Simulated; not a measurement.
# Cs4Fe8S12, PBEsol: a self-consistent calculation at fixed positions

Program: an electronic-structure code (development build), plane waves with its own PAW datasets. The cell is strained, with displaced atoms. It was generated, and needn't be a real material.

## Input

Lengths are in Å, energies in eV and positions fractional. Keys for the starting density, mixing and convergence are left out.

```yaml
crystal:
  lattice:
    - [4.888214, 5.781012, 0.0423]
    - [4.635104, -5.613031, -5.819395]
    - [-4.40339, 5.342513, -5.332433]
  atoms:
    - { symbol: Cs, position: [0.666037, 0.558253, 0.21795] }
    - { symbol: Cs, position: [0.672769, 0.030351, 0.705354] }
    - { symbol: Cs, position: [0.333597, 0.961485, 0.290959] }
    - { symbol: Cs, position: [0.346139, 0.457997, 0.799776] }
    - { symbol: Fe, position: [0.862032, 0.949196, 0.072272], spin: 4.0 }
    - { symbol: Fe, position: [0.857909, 0.434953, 0.561706], spin: 4.0 }
    - { symbol: Fe, position: [0.141789, 0.325929, 0.170172], spin: 4.0 }
    - { symbol: Fe, position: [0.121272, 0.825284, 0.706207], spin: 4.0 }
    - { symbol: Fe, position: [0.151665, 0.584508, 0.453994], spin: 4.0 }
    - { symbol: Fe, position: [0.151119, 0.078808, 0.914313], spin: 4.0 }
    - { symbol: Fe, position: [0.840502, 0.156463, 0.311376], spin: 4.0 }
    - { symbol: Fe, position: [0.854434, 0.655953, 0.805173], spin: 4.0 }
    - { symbol: S, position: [0.102724, 0.301949, 0.427957] }
    - { symbol: S, position: [0.125487, 0.807858, 0.935116] }
    - { symbol: S, position: [0.879875, 0.178385, 0.068041] }
    - { symbol: S, position: [0.88983, 0.681428, 0.574383] }
    - { symbol: S, position: [0.623165, 0.298762, 0.449544] }
    - { symbol: S, position: [0.63308, 0.776911, 0.953236] }
    - { symbol: S, position: [0.372716, 0.228793, 0.047023] }
    - { symbol: S, position: [0.364103, 0.698741, 0.553523] }
    - { symbol: S, position: [0.838036, 0.934289, 0.322014] }
    - { symbol: S, position: [0.842901, 0.433236, 0.833675] }
    - { symbol: S, position: [0.157605, 0.566322, 0.166945] }
    - { symbol: S, position: [0.150971, 0.06883, 0.703732] }
kpoints:
  mp_grid: { grid: [3, 2, 2], shift: [0.0, 0.0, 0.5] }
magnetization:
  spin_polarized: true
scf:
  occupations: { method: fermi_dirac }
hamiltonian:
  pseudopotentials: { kind: paw }
  xc: pbesol
basis:
  ecutwfc: 420
```

## Result

- Free energy: -68567.3638 eV per cell, -2856.9735 eV per atom (its zero depends on the PAW datasets)
- Energy extrapolated to zero smearing: -68567.2838 eV per cell
- Valence electrons: 236
- k-points at the start of the run: 6
- Spin: collinear

Electrons near each atom are the smooth valence density's integral over a sphere (radii in Å: Cs 1.40, Fe 1.40, S 1.32). The spheres may overlap, only waves up to 11 Å⁻¹ are summed, and the values aren't ionic charges. The spin moments are the program's own, from other spheres that don't overlap.

| Atom | Electrons | Spin moment, μB |
|---|---|---|
| Cs 1 | 6.69 | 0.00 |
| Cs 2 | 6.69 | 0.00 |
| Cs 3 | 6.68 | 0.00 |
| Cs 4 | 6.69 | 0.00 |
| Fe 5 | 15.88 | 2.51 |
| Fe 6 | 15.78 | 2.58 |
| Fe 7 | 15.88 | -2.57 |
| Fe 8 | 16.10 | -2.17 |
| Fe 9 | 15.90 | 2.45 |
| Fe 10 | 16.34 | 1.90 |
| Fe 11 | 16.07 | -2.34 |
| Fe 12 | 16.16 | -2.33 |
| S 13 | 5.32 | -0.01 |
| S 14 | 5.42 | -0.01 |
| S 15 | 5.57 | 0.01 |
| S 16 | 5.66 | 0.00 |
| S 17 | 5.32 | 0.00 |
| S 18 | 5.30 | -0.02 |
| S 19 | 5.39 | -0.04 |
| S 20 | 5.51 | 0.05 |
| S 21 | 5.46 | -0.01 |
| S 22 | 5.33 | -0.04 |
| S 23 | 5.25 | -0.04 |
| S 24 | 5.92 | 0.04 |

Long-wave Fourier components of the smooth valence density, as its integral over the cell times exp(-iG·r), in electrons:

| h k l | d, Å | Re | Im |
|---|---|---|---|
| 0 1 0 | 8.994 | -0.50 | 0.16 |
| 0 0 1 | 8.438 | 2.40 | 4.15 |
| 1 0 0 | 7.450 | 71.9 | 1.73 |
| 0 1 -1 | 6.977 | 70.8 | -0.53 |
| 1 -1 0 | 6.087 | 2.05 | 0.19 |
| 1 0 1 | 5.912 | 4.82 | 0.74 |
| 1 -1 1 | 5.615 | 111 | 3.48 |
| 0 1 1 | 5.566 | -2.39 | -8.38 |
| 1 1 0 | 5.441 | 2.51 | 2.64 |
| 1 0 -1 | 5.306 | -2.90 | -8.49 |
| 1 1 -1 | 4.693 | -17.6 | -0.29 |
| 0 2 0 | 4.497 | 10.8 | -9.61 |
| 1 1 1 | 4.462 | -0.55 | -6.04 |
| 1 -1 -1 | 4.457 | -0.58 | 1.35 |

This state isn't known to be the ground state.
